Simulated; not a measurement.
# Li2Tm2O4, PBE: a self-consistent calculation at fixed positions

Program: an electronic-structure code (development build), plane waves with its own PAW datasets. The cell is a known structure type with other elements put in, at an estimated volume. It was generated, and needn't be a real material.

## Input

Lengths are in Å, energies in eV and positions fractional. Keys for the starting density, mixing and convergence are left out.

```yaml
crystal:
  lattice:
    - [0.0, 4.3613945, 0.0]
    - [4.3613945, 0.0, 0.0]
    - [2.18069725, 2.18069725, -5.03237751]
  atoms:
    - { symbol: Li, position: [0.5, 0.5, 0.0] }
    - { symbol: Li, position: [0.25, 0.75, 0.5] }
    - { symbol: Tm, position: [0.0, 0.0, 0.0], spin: 2.0 }
    - { symbol: Tm, position: [0.75, 0.25, 0.5], spin: 2.0 }
    - { symbol: O, position: [0.2234, 0.2234, 0.5532] }
    - { symbol: O, position: [0.9734, 0.4734, 0.0532] }
    - { symbol: O, position: [0.5266, 0.0266, 0.9468] }
    - { symbol: O, position: [0.7766, 0.7766, 0.4468] }
kpoints:
  mp_grid: { grid: [5, 5, 4], shift: [0.0, 0.0, 0.5] }
magnetization:
  spin_polarized: true
scf:
  occupations: { method: fermi_dirac, width: 0.0337 }
hamiltonian:
  pseudopotentials: { kind: paw }
  xc: pbe
basis:
  ecutwfc: 420
```

## Result

- Free energy: -28513.6823 eV per cell, -3564.2103 eV per atom (its zero depends on the PAW datasets)
- Energy extrapolated to zero smearing: -28513.6811 eV per cell
- Valence electrons: 76
- k-points at the start of the run: 50 (the crystal's symmetry wasn't imposed)
- Spin: collinear
- Total spin moment of the cell: about 4.0 μB

Electrons near each atom are the smooth valence density's integral over a sphere (radii in Å: Li 1.40, Tm 1.40, O 0.95). The spheres may overlap, only waves up to 11 Å⁻¹ are summed, and the values aren't ionic charges. The spin moments are the program's own, from other spheres that don't overlap.

| Atom | Electrons | Spin moment, μB |
|---|---|---|
| Li 1 | 2.89 | 0.00 |
| Li 2 | 2.89 | 0.00 |
| Tm 3 | 21.17 | 1.85 |
| Tm 4 | 21.18 | 1.85 |
| O 5 | 5.73 | 0.07 |
| O 6 | 5.73 | 0.06 |
| O 7 | 5.73 | 0.06 |
| O 8 | 5.73 | 0.07 |

Long-wave Fourier components of the smooth valence density, as its integral over the cell times exp(-iG·r), in electrons:

| h k l | d, Å | Re | Im |
|---|---|---|---|
| 0 1 0 | 4.002 | 17.6 | -17.6 |
| 0 1 1 | 4.002 | 17.6 | 17.6 |
| 1 0 0 | 4.002 | 17.6 | 17.6 |
| 1 0 1 | 4.002 | 17.6 | -17.6 |
| 0 1 2 | 2.659 | 8.76 | -8.76 |
| 0 1 -1 | 2.659 | 8.76 | 8.76 |
| 1 0 2 | 2.659 | 8.76 | 8.75 |
| 1 0 -1 | 2.659 | 8.76 | -8.75 |
| 1 1 0 | 2.630 | 16.7 | 0.00 |
| 1 1 2 | 2.630 | 16.7 | 0.00 |
| 1 -1 1 | 2.630 | 16.7 | 0.00 |
| 1 -1 -1 | 2.630 | 16.7 | 0.00 |
| 0 0 2 | 2.516 | 44.0 | -0.01 |
| 0 2 1 | 2.181 | 41.7 | 0.00 |

This state isn't known to be the ground state. An open f shell has many self-consistent states, and a run often ends in a higher one.
